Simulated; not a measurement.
# Rb4Mn2Na2O8, PBE: a self-consistent calculation at fixed positions

Program: an electronic-structure code (development build), plane waves with its own PAW datasets. The cell matches entry 2206577 of the Crystallography Open Database, at 0.975 times its volume per atom.

## Input

Lengths are in Å, energies in eV and positions fractional. Keys for the starting density, mixing and convergence are left out.

```yaml
crystal:
  lattice:
    - [5.858353, 0.0, 0.0]
    - [0.0, 5.932032, 0.0]
    - [-0.305392, 0.0, 7.877838]
  atoms:
    - { symbol: Rb, position: [0.29985, 0.25, 0.50484] }
    - { symbol: Rb, position: [0.70015, 0.75, 0.49516] }
    - { symbol: Rb, position: [0.85438, 0.25, 0.82005] }
    - { symbol: Rb, position: [0.14562, 0.75, 0.17995] }
    - { symbol: Mn, position: [0.78706, 0.25, 0.25549] }
    - { symbol: Mn, position: [0.21294, 0.75, 0.74451] }
    - { symbol: Na, position: [0.3668, 0.25, 0.0259] }
    - { symbol: Na, position: [0.6332, 0.75, 0.9741] }
    - { symbol: O, position: [0.7983, 0.25, 0.4681] }
    - { symbol: O, position: [0.2017, 0.75, 0.5319] }
    - { symbol: O, position: [0.0524, 0.25, 0.1793] }
    - { symbol: O, position: [0.9476, 0.75, 0.8207] }
    - { symbol: O, position: [0.6402, 0.0223, 0.1813] }
    - { symbol: O, position: [0.3598, 0.5223, 0.8187] }
    - { symbol: O, position: [0.3598, 0.9777, 0.8187] }
    - { symbol: O, position: [0.6402, 0.4777, 0.1813] }
kpoints:
  mp_grid: { grid: [3, 3, 3], shift: [0.0, 0.0, 0.5] }
magnetization:
  spin_polarized: false
scf:
  occupations: { method: fermi_dirac }
  lower_state_search: "off"
hamiltonian:
  pseudopotentials: { kind: paw }
  xc: pbe
basis:
  ecutwfc: 420
```

## Result

- Free energy: -28386.0335 eV per cell, -1774.1271 eV per atom (its zero depends on the PAW datasets)
- Energy extrapolated to zero smearing: -28385.7834 eV per cell
- Valence electrons: 132
- k-points at the start of the run: 10
- Spin: not polarised

Electrons near each atom are the smooth valence density's integral over a sphere (radii in Å: Rb 1.40, Mn 1.40, Na 1.40, O 0.95). The spheres may overlap, only waves up to 11 Å⁻¹ are summed, and the values aren't ionic charges.

| Atom | Electrons |
|---|---|
| Rb 1 | 7.49 |
| Rb 2 | 7.49 |
| Rb 3 | 7.48 |
| Rb 4 | 7.48 |
| Mn 5 | 17.42 |
| Mn 6 | 17.42 |
| Na 7 | 8.49 |
| Na 8 | 8.49 |
| O 9 | 5.68 |
| O 10 | 5.68 |
| O 11 | 5.69 |
| O 12 | 5.69 |
| O 13 | 5.68 |
| O 14 | 5.68 |
| O 15 | 5.68 |
| O 16 | 5.68 |

Long-wave Fourier components of the smooth valence density, as its integral over the cell times exp(-iG·r), in electrons:

| h k l | d, Å | Re | Im |
|---|---|---|---|
| 0 0 1 | 7.878 | 10.1 | 0.00 |
| 1 0 0 | 5.854 | -0.79 | 0.00 |
| 1 0 -1 | 4.788 | -35.9 | 0.00 |
| 0 1 1 | 4.739 | -30.6 | 0.00 |
| 0 1 -1 | 4.739 | 30.6 | 0.00 |
| 1 0 1 | 4.614 | 20.1 | 0.00 |
| 1 1 0 | 4.167 | 19.2 | 0.00 |
| 1 -1 0 | 4.167 | -19.2 | 0.00 |
| 0 0 2 | 3.939 | -15.8 | 0.00 |
| 1 1 -1 | 3.726 | -2.09 | 0.00 |
| 1 -1 -1 | 3.726 | 2.09 | 0.00 |
| 1 1 1 | 3.642 | -13.5 | 0.00 |
| 1 -1 1 | 3.642 | 13.5 | 0.00 |
| 1 0 -2 | 3.328 | -9.70 | 0.00 |

This state isn't known to be the ground state.
